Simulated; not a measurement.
# Mg2Bi2S, PBE: a self-consistent calculation at fixed positions

Program: an electronic-structure code (development build), plane waves with its own PAW datasets. The cell is a known structure type with other elements put in, then strained and with its atoms displaced. It was generated, and needn't be a real material.

## Input

Lengths are in Å, energies in eV and positions fractional. Keys for the starting density, mixing and convergence are left out.

```yaml
crystal:
  lattice:
    - [2.250273, 3.914607, -0.026329]
    - [-2.431348, 4.019151, -0.086972]
    - [0.098464, -0.106212, 7.294371]
  atoms:
    - { symbol: Mg, position: [0.298195, 0.422426, 0.647693] }
    - { symbol: Mg, position: [0.665909, 0.64836, 0.345534] }
    - { symbol: Bi, position: [0.35652, 0.372216, 0.238625] }
    - { symbol: Bi, position: [0.673613, 0.545607, 0.780004] }
    - { symbol: S, position: [0.093526, 0.877396, 0.020227] }
kpoints:
  mp_grid: { grid: [5, 5, 3], shift: [0.5, 0.0, 0.0] }
magnetization:
  spin_polarized: false
scf:
  occupations: { method: fermi_dirac }
  lower_state_search: "off"
hamiltonian:
  pseudopotentials: { kind: paw }
  xc: pbe
basis:
  ecutwfc: 420
```

## Result

- Free energy: -29539.6285 eV per cell, -5907.9257 eV per atom (its zero depends on the PAW datasets)
- Energy extrapolated to zero smearing: -29539.5763 eV per cell
- Valence electrons: 56
- k-points at the start of the run: 38
- Spin: not polarised

Electrons near each atom are the smooth valence density's integral over a sphere (radii in Å: Mg 1.40, Bi 1.40, S 1.32). The spheres may overlap, only waves up to 11 Å⁻¹ are summed, and the values aren't ionic charges.

| Atom | Electrons |
|---|---|
| Mg 1 | 9.32 |
| Mg 2 | 9.08 |
| Bi 3 | 13.01 |
| Bi 4 | 13.02 |
| S 5 | 5.09 |

Long-wave Fourier components of the smooth valence density, as its integral over the cell times exp(-iG·r), in electrons:

| h k l | d, Å | Re | Im |
|---|---|---|---|
| 0 0 1 | 7.290 | -2.06 | -1.07 |
| 0 1 0 | 4.109 | -26.3 | 0.82 |
| 1 1 0 | 3.963 | -0.17 | 1.28 |
| 1 0 0 | 3.951 | -14.1 | -1.75 |
| 0 0 2 | 3.645 | -19.9 | 1.08 |
| 0 1 -1 | 3.637 | 8.28 | 5.34 |
| 0 1 1 | 3.524 | 5.77 | -3.29 |
| 1 1 -1 | 3.523 | -0.48 | -4.84 |
| 1 0 1 | 3.485 | 0.72 | 2.32 |
| 1 0 -1 | 3.463 | 9.23 | -2.58 |
| 1 1 1 | 3.442 | 11.8 | 2.86 |
| 0 1 -2 | 2.778 | 25.5 | 4.11 |
| 1 1 -2 | 2.721 | -12.8 | 1.44 |
| 1 0 2 | 2.689 | -4.10 | -3.90 |

This state isn't known to be the ground state.
